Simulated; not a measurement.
# Ag4Cr4Se8, a composed functional: a self-consistent calculation at fixed positions

Program: an electronic-structure code (development build), plane waves with its own PAW datasets. The cell is a slab in vacuum. It was generated, and needn't be a real material.

## Input

Lengths are in Å, energies in eV and positions fractional. Keys for the starting density, mixing and convergence are left out.

```yaml
crystal:
  lattice:
    - [3.61727, 0.0, 0.0]
    - [-2.040258, -7.040053, 0.0]
    - [0.0, 0.0, 20.691332]
  atoms:
    - { symbol: Ag, position: [0.462842, 0.390974, 0.103724] }
    - { symbol: Ag, position: [0.928813, 0.331128, 0.256923] }
    - { symbol: Ag, position: [0.408267, 0.266029, 0.412948] }
    - { symbol: Ag, position: [0.8831, 0.189588, 0.571297] }
    - { symbol: Cr, position: [0.253816, 0.961767, 0.076802] }
    - { symbol: Cr, position: [0.702772, 0.893978, 0.234425] }
    - { symbol: Cr, position: [0.204442, 0.834704, 0.38853] }
    - { symbol: Cr, position: [0.666864, 0.762615, 0.544662] }
    - { symbol: Se, position: [0.62849, 0.734673, 0.119965] }
    - { symbol: Se, position: [0.102015, 0.666043, 0.274833] }
    - { symbol: Se, position: [0.573323, 0.595417, 0.431342] }
    - { symbol: Se, position: [0.042458, 0.527853, 0.586328] }
    - { symbol: Se, position: [0.848788, 0.147612, 0.036244] }
    - { symbol: Se, position: [0.315311, 0.087736, 0.192696] }
    - { symbol: Se, position: [0.793708, 0.021513, 0.348513] }
    - { symbol: Se, position: [0.258314, 0.955514, 0.501972] }
kpoints:
  mp_grid: { grid: [5, 3, 1], shift: [0.0, 0.5, 0.0] }
magnetization:
  spin_polarized: false
scf:
  occupations: { method: fermi_dirac }
  lower_state_search: "off"
hamiltonian:
  pseudopotentials: { kind: paw }
  xc: { exchange: { b88: 0.81, slater: 0.19 }, correlation: pbe }
basis:
  ecutwfc: 420
```

## Result

- Free energy: -87385.6587 eV per cell, -5461.6037 eV per atom (its zero depends on the PAW datasets)
- Energy extrapolated to zero smearing: -87385.2525 eV per cell
- Valence electrons: 260
- k-points at the start of the run: 8
- Spin: not polarised

Electrons near each atom are the smooth valence density's integral over a sphere (radii in Å: Ag 1.40, Cr 1.40, Se 1.40). The spheres may overlap, only waves up to 11 Å⁻¹ are summed, and the values aren't ionic charges.

| Atom | Electrons |
|---|---|
| Ag 1 | 17.99 |
| Ag 2 | 18.02 |
| Ag 3 | 18.04 |
| Ag 4 | 17.99 |
| Cr 5 | 13.34 |
| Cr 6 | 13.43 |
| Cr 7 | 13.44 |
| Cr 8 | 13.24 |
| Se 9 | 15.09 |
| Se 10 | 15.11 |
| Se 11 | 15.07 |
| Se 12 | 15.00 |
| Se 13 | 15.07 |
| Se 14 | 15.16 |
| Se 15 | 15.21 |
| Se 16 | 15.17 |

Long-wave Fourier components of the smooth valence density, as the integral over the cell of the density times exp(-iG·r), in electrons:

| h k l | d, Å | Re | Im |
|---|---|---|---|
| 0 0 1 | 20.691 | -52.0 | -113 |
| 0 0 2 | 10.346 | 30.6 | -36.9 |
| 0 1 0 | 7.040 | 27.2 | -4.18 |
| 0 0 3 | 6.897 | -19.3 | -4.87 |
| 0 1 1 | 6.665 | 7.65 | -32.7 |
| 0 1 -1 | 6.665 | 3.22 | 4.74 |
| 0 1 2 | 5.820 | -0.73 | -0.48 |
| 0 1 -2 | 5.820 | 15.1 | -7.18 |
| 0 0 4 | 5.173 | -9.43 | -41.2 |
| 0 1 3 | 4.927 | -0.98 | -19.8 |
| 0 1 -3 | 4.927 | -0.42 | -6.70 |
| 0 1 4 | 4.168 | 13.5 | -5.12 |
| 0 1 -4 | 4.168 | 16.7 | 4.79 |
| 0 0 5 | 4.138 | 14.1 | -11.4 |

This state isn't known to be the ground state. Spin polarisation was switched off, and a magnetic state may lie much lower.
